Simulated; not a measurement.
# CsEr, r2SCAN: a self-consistent calculation at fixed positions

Program: an electronic-structure code (development build), plane waves with its own PAW datasets. The cell is a known structure type with other elements put in, at an estimated volume. It was generated, and needn't be a real material.

## Input

Lengths are in Å, energies in eV and positions fractional. Keys for the starting density, mixing and convergence are left out.

```yaml
crystal:
  lattice:
    - [4.300174, 0.0, 0.0]
    - [0.0, 4.300174, 0.0]
    - [0.0, 0.0, 4.300174]
  atoms:
    - { symbol: Cs, position: [0.0, 0.0, 0.0] }
    - { symbol: Er, position: [0.5, 0.5, 0.5] }
kpoints:
  mp_grid: { grid: [4, 4, 4], shift: [0.0, 0.0, 0.0] }
magnetization:
  spin_polarized: false
scf:
  occupations: { method: fermi_dirac }
  lower_state_search: standard
hamiltonian:
  pseudopotentials: { kind: paw }
  xc: r2scan
basis:
  ecutwfc: 500
```

## Result

- Free energy: -17780.9093 eV per cell, -8890.4547 eV per atom (its zero depends on the PAW datasets)
- Energy extrapolated to zero smearing: -17780.6837 eV per cell
- Valence electrons: 31
- k-points at the start of the run: 36 (the crystal's symmetry wasn't imposed)
- Spin: not polarised

Electrons near each atom are the smooth valence density's integral over a sphere (radii in Å: Cs 1.40, Er 1.40). The spheres may overlap, only waves up to 11 Å⁻¹ are summed, and the values aren't ionic charges.

| Atom | Electrons |
|---|---|
| Cs 1 | 6.74 |
| Er 2 | 19.97 |

Long-wave Fourier components of the smooth valence density, as its integral over the cell times exp(-iG·r), in electrons:

| h k l | d, Å | Re | Im |
|---|---|---|---|
| 0 0 1 | 4.300 | -12.4 | 0.00 |
| 0 1 0 | 4.300 | -12.4 | 0.00 |
| 1 0 0 | 4.300 | -12.4 | 0.00 |
| 0 1 1 | 3.041 | 17.7 | 0.00 |
| 0 1 -1 | 3.041 | 17.7 | 0.00 |
| 1 0 1 | 3.041 | 17.7 | 0.00 |
| 1 0 -1 | 3.041 | 17.7 | 0.00 |
| 1 1 0 | 3.041 | 17.7 | 0.00 |
| 1 -1 0 | 3.041 | 17.7 | 0.00 |
| 1 1 1 | 2.483 | -10.9 | 0.00 |
| 1 1 -1 | 2.483 | -10.9 | 0.00 |
| 1 -1 1 | 2.483 | -10.9 | 0.00 |
| 1 -1 -1 | 2.483 | -10.9 | 0.00 |
| 0 0 2 | 2.150 | 12.3 | 0.00 |

This state isn't known to be the ground state.
